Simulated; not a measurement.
# S4HgIn2, a composed functional: a self-consistent calculation at fixed positions

Program: an electronic-structure code (development build), plane waves with its own PAW datasets. The cell is a known structure type with other elements put in, at an estimated volume. It was generated, and needn't be a real material.

## Input

Lengths are in Å, energies in eV and positions fractional. Keys for the starting density, mixing and convergence are left out.

```yaml
crystal:
  lattice:
    - [0.0, 5.505549, 0.0]
    - [5.505549, 0.0, 0.0]
    - [2.752775, 2.752775, -5.635451]
  atoms:
    - { symbol: S, position: [0.367, 0.407, 0.726] }
    - { symbol: S, position: [0.593, 0.093, 0.274] }
    - { symbol: S, position: [0.907, 0.867, 0.726] }
    - { symbol: S, position: [0.133, 0.633, 0.274] }
    - { symbol: Hg, position: [0.0, 0.0, 0.0] }
    - { symbol: In, position: [0.75, 0.25, 0.5] }
    - { symbol: In, position: [0.5, 0.5, 0.0] }
kpoints:
  mp_grid: { grid: [4, 4, 3], shift: [0.0, 0.0, 0.5] }
magnetization:
  spin_polarized: false
scf:
  occupations: { method: fermi_dirac }
  lower_state_search: "off"
hamiltonian:
  pseudopotentials: { kind: paw }
  xc:
    exchange: { pbe: { weight: 1.0, kappa: 0.577, mu: 0.1781 } }
    correlation: pbe
basis:
  ecutwfc: 420
```

## Result

- Free energy: -28427.1750 eV per cell, -4061.0250 eV per atom (its zero depends on the PAW datasets)
- Energy extrapolated to zero smearing: -28427.1750 eV per cell
- Valence electrons: 70
- k-points at the start of the run: 26
- Spin: not polarised

Electrons near each atom are the smooth valence density's integral over a sphere (radii in Å: S 1.32, Hg 1.40, In 1.40). The spheres may overlap, only waves up to 11 Å⁻¹ are summed, and the values aren't ionic charges.

| Atom | Electrons |
|---|---|
| S 1 | 5.33 |
| S 2 | 5.33 |
| S 3 | 5.33 |
| S 4 | 5.33 |
| Hg 5 | 18.70 |
| In 6 | 11.58 |
| In 7 | 11.52 |

Long-wave Fourier components of the smooth valence density, as the integral over the cell of the density times exp(-iG·r), in electrons:

| h k l | d, Å | Re | Im |
|---|---|---|---|
| 0 0 1 | 5.636 | 14.3 | 0.00 |
| 0 1 0 | 4.947 | 6.28 | -8.47 |
| 0 1 1 | 4.947 | 6.28 | 8.47 |
| 1 0 0 | 4.947 | 6.28 | 8.47 |
| 1 0 1 | 4.947 | 6.28 | -8.47 |
| 1 -1 0 | 3.893 | 14.5 | 0.00 |
| 1 1 1 | 3.893 | 14.5 | 0.00 |
| 1 1 2 | 3.203 | 29.0 | -11.4 |
| 1 -1 1 | 3.203 | 29.0 | 11.4 |
| 1 -1 -1 | 3.203 | 29.0 | -11.4 |
| 1 1 0 | 3.203 | 29.0 | 11.4 |
| 0 1 -1 | 3.103 | 5.13 | 8.34 |
| 1 0 -1 | 3.103 | 5.13 | -8.34 |
| 0 1 2 | 3.103 | 5.13 | -8.34 |

This state isn't known to be the ground state.
